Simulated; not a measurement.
# Mn2In4S8, r2SCAN: a self-consistent calculation at fixed positions

Program: an electronic-structure code (development build), plane waves with its own PAW datasets. The cell is strained, with displaced atoms. It was generated, and needn't be a real material.

## Input

Lengths are in Å, energies in eV and positions fractional. Keys for the starting density, mixing and convergence are left out.

```yaml
crystal:
  lattice:
    - [0.04445, 5.257013, 5.295054]
    - [5.32337, 0.027369, 5.312135]
    - [5.348589, 5.299314, 0.00215]
  atoms:
    - { symbol: Mn, position: [0.010124, 0.000245, 0.979631] }
    - { symbol: Mn, position: [0.248514, 0.240966, 0.258462] }
    - { symbol: In, position: [0.628656, 0.613122, 0.631932] }
    - { symbol: In, position: [0.141385, 0.626028, 0.617035] }
    - { symbol: In, position: [0.623387, 0.626683, 0.118652] }
    - { symbol: In, position: [0.613005, 0.126876, 0.626211] }
    - { symbol: S, position: [0.389656, 0.391126, 0.379622] }
    - { symbol: S, position: [0.401362, 0.873235, 0.860676] }
    - { symbol: S, position: [0.378833, 0.392686, 0.843986] }
    - { symbol: S, position: [0.87565, 0.407738, 0.848851] }
    - { symbol: S, position: [0.83875, 0.387925, 0.383732] }
    - { symbol: S, position: [0.866261, 0.858428, 0.862289] }
    - { symbol: S, position: [0.389027, 0.864322, 0.364517] }
    - { symbol: S, position: [0.857386, 0.870895, 0.403681] }
kpoints:
  mp_grid: { grid: [3, 3, 3], shift: [0.0, 0.5, 0.5] }
magnetization:
  spin_polarized: false
scf:
  occupations: { method: methfessel_paxton, width: 0.0149 }
  lower_state_search: "off"
hamiltonian:
  pseudopotentials: { kind: paw }
  xc: r2scan
basis:
  ecutwfc: 500
```

## Result

- Free energy: -37505.1857 eV per cell, -2678.9418 eV per atom (its zero depends on the PAW datasets)
- Energy extrapolated to zero smearing: -37505.1857 eV per cell
- Valence electrons: 130
- k-points at the start of the run: 14
- Spin: not polarised

Electrons near each atom are the smooth valence density's integral over a sphere (radii in Å: Mn 1.40, In 1.40, S 1.32). The spheres may overlap, only waves up to 11 Å⁻¹ are summed, and the values aren't ionic charges.

| Atom | Electrons |
|---|---|
| Mn 1 | 14.05 |
| Mn 2 | 14.11 |
| In 3 | 11.55 |
| In 4 | 11.56 |
| In 5 | 11.55 |
| In 6 | 11.57 |
| S 7 | 5.47 |
| S 8 | 5.48 |
| S 9 | 5.46 |
| S 10 | 5.45 |
| S 11 | 5.43 |
| S 12 | 5.44 |
| S 13 | 5.45 |
| S 14 | 5.38 |

Long-wave Fourier components of the smooth valence density, as the integral over the cell of the density times exp(-iG·r), in electrons:

| h k l | d, Å | Re | Im |
|---|---|---|---|
| 1 1 1 | 6.141 | -4.92 | -4.38 |
| 0 0 1 | 6.138 | -5.26 | 6.61 |
| 0 1 0 | 6.098 | -4.26 | 4.14 |
| 1 0 0 | 6.072 | -5.96 | 2.64 |
| 0 1 1 | 5.313 | 0.59 | 1.48 |
| 1 1 0 | 5.303 | 0.05 | -1.79 |
| 1 0 1 | 5.264 | 0.23 | 1.38 |
| 1 1 2 | 3.764 | 23.4 | 2.40 |
| 1 2 1 | 3.760 | 23.6 | 0.05 |
| 1 0 -1 | 3.746 | 23.4 | -0.77 |
| 0 1 -1 | 3.741 | 23.3 | 1.88 |
| 2 1 1 | 3.730 | 23.6 | 3.18 |
| 1 -1 0 | 3.715 | 23.3 | -2.00 |
| 1 2 2 | 3.215 | 23.1 | -19.2 |

This state isn't known to be the ground state. Spin polarisation was switched off, and a magnetic state may lie much lower.
